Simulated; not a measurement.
# V3Mg6, r2SCAN: a self-consistent calculation at fixed positions

Program: an electronic-structure code (development build), plane waves with its own PAW datasets. The cell is a slab in vacuum. It was generated, and needn't be a real material.

## Input

Lengths are in Å, energies in eV and positions fractional. Keys for the starting density, mixing and convergence are left out.

```yaml
crystal:
  lattice:
    - [4.141214, 0.0, 0.0]
    - [-2.20901, -3.70981, 0.0]
    - [0.0, 0.0, 18.26784]
  atoms:
    - { symbol: V, position: [0.807831, 0.163796, 0.098179], spin: 2.0 }
    - { symbol: V, position: [0.454447, 0.527002, 0.277382], spin: -2.0 }
    - { symbol: V, position: [0.131955, 0.842555, 0.474922], spin: 2.0 }
    - { symbol: Mg, position: [0.475089, 0.489613, 0.128583], spin: 0.0 }
    - { symbol: Mg, position: [0.127422, 0.874692, 0.334681], spin: 0.0 }
    - { symbol: Mg, position: [0.819189, 0.215037, 0.534009], spin: 0.0 }
    - { symbol: Mg, position: [0.176325, 0.816461, 0.038343], spin: 0.0 }
    - { symbol: Mg, position: [0.835129, 0.238688, 0.236513], spin: 0.0 }
    - { symbol: Mg, position: [0.481432, 0.559171, 0.429808], spin: 0.0 }
kpoints:
  mp_grid: { grid: [5, 5, 1], shift: [0.0, 0.0, 0.0] }
magnetization:
  spin_polarized: true
scf:
  occupations: { method: fermi_dirac, width: 0.041 }
hamiltonian:
  pseudopotentials: { kind: paw }
  xc: r2scan
basis:
  ecutwfc: 500
```

## Result

- Free energy: -20298.2647 eV per cell, -2255.3627 eV per atom (its zero depends on the PAW datasets)
- Energy extrapolated to zero smearing: -20298.2539 eV per cell
- Valence electrons: 99
- k-points at the start of the run: 13
- Spin: collinear
- Total spin moment of the cell: about 4.8 μB

Electrons near each atom are the smooth valence density's integral over a sphere (radii in Å: V 1.40, Mg 1.40). The spheres may overlap, only waves up to 11 Å⁻¹ are summed, and the values aren't ionic charges. The spin moments are the program's own, from other spheres that don't overlap.

| Atom | Electrons | Spin moment, μB |
|---|---|---|
| V 1 | 12.26 | 2.81 |
| V 2 | 12.24 | -2.62 |
| V 3 | 12.22 | 2.84 |
| Mg 4 | 9.34 | 0.07 |
| Mg 5 | 9.24 | 0.00 |
| Mg 6 | 8.97 | 0.08 |
| Mg 7 | 9.02 | 0.07 |
| Mg 8 | 9.34 | -0.03 |
| Mg 9 | 9.26 | 0.07 |

Long-wave Fourier components of the smooth valence density, as its integral over the cell times exp(-iG·r), in electrons:

| h k l | d, Å | Re | Im |
|---|---|---|---|
| 0 0 1 | 18.268 | -10.7 | -52.0 |
| 0 0 2 | 9.134 | 12.9 | -7.44 |
| 0 0 3 | 6.089 | -10.6 | -13.1 |
| 0 0 4 | 4.567 | 12.2 | -15.5 |
| 0 1 0 | 3.710 | -3.50 | 0.99 |
| 1 -1 0 | 3.673 | -2.55 | 2.24 |
| 0 0 5 | 3.654 | -25.2 | -14.4 |
| 0 1 1 | 3.636 | -0.51 | 1.47 |
| 0 1 -1 | 3.636 | 1.08 | -15.5 |
| 1 -1 1 | 3.601 | 0.33 | -0.96 |
| 1 -1 -1 | 3.601 | -8.33 | 12.3 |
| 1 0 0 | 3.558 | 1.26 | -1.69 |
| 1 0 1 | 3.493 | -3.67 | 10.2 |
| 1 0 -1 | 3.493 | -1.45 | -1.50 |

This state isn't known to be the ground state.
